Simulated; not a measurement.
# LaS2Na, PBE: a self-consistent calculation at fixed positions

Program: an electronic-structure code (development build), plane waves with its own PAW datasets. The cell is a known structure type with other elements put in, at an estimated volume. It was generated, and needn't be a real material.

## Input

Lengths are in Å, energies in eV and positions fractional. Keys for the starting density, mixing and convergence are left out.

```yaml
crystal:
  lattice:
    - [4.03588, 0.0, 0.0]
    - [-2.01794, 3.495176, 0.0]
    - [-2.01794, 1.165055, 6.791016]
  atoms:
    - { symbol: La, position: [0.0, 0.0, 0.0] }
    - { symbol: S, position: [0.25731, 0.74269, 0.77193] }
    - { symbol: S, position: [0.74269, 0.25731, 0.22807] }
    - { symbol: Na, position: [0.5, 0.5, 0.5] }
kpoints:
  mp_grid: { grid: [5, 5, 3], shift: [0.0, 0.0, 0.5] }
magnetization:
  spin_polarized: false
scf:
  occupations: { method: gaussian, width: 0.063 }
  lower_state_search: "off"
hamiltonian:
  pseudopotentials: { kind: paw }
  xc: pbe
basis:
  ecutwfc: 420
```

## Result

- Free energy: -9547.8624 eV per cell, -2386.9656 eV per atom (its zero depends on the PAW datasets)
- Energy extrapolated to zero smearing: -9547.8624 eV per cell
- Valence electrons: 32
- k-points at the start of the run: 24
- Spin: not polarised

Electrons near each atom are the smooth valence density's integral over a sphere (radii in Å: La 1.40, S 1.32, Na 1.40). The spheres may overlap, only waves up to 11 Å⁻¹ are summed, and the values aren't ionic charges.

| Atom | Electrons |
|---|---|
| La 1 | 8.29 |
| S 2 | 5.43 |
| S 3 | 5.43 |
| Na 4 | 8.23 |

Long-wave Fourier components of the smooth valence density, as its integral over the cell times exp(-iG·r), in electrons:

| h k l | d, Å | Re | Im |
|---|---|---|---|
| 0 0 1 | 6.791 | 1.89 | 0.00 |
| 0 1 0 | 3.445 | -2.38 | 0.00 |
| 1 -1 -1 | 3.445 | -2.38 | 0.00 |
| 1 0 0 | 3.445 | -2.38 | 0.00 |
| 0 0 2 | 3.396 | 5.57 | 0.00 |
| 0 1 1 | 3.306 | 5.31 | 0.00 |
| 1 -1 0 | 3.306 | 5.31 | 0.00 |
| 1 0 -1 | 3.306 | 5.31 | 0.00 |
| 0 1 -1 | 2.882 | 15.3 | 0.00 |
| 1 0 1 | 2.882 | 15.3 | 0.00 |
| 1 -1 -2 | 2.882 | 15.3 | 0.00 |
| 0 1 2 | 2.653 | -4.12 | 0.00 |
| 1 -1 1 | 2.653 | -4.12 | 0.00 |
| 1 0 -2 | 2.653 | -4.12 | 0.00 |

This state isn't known to be the ground state.
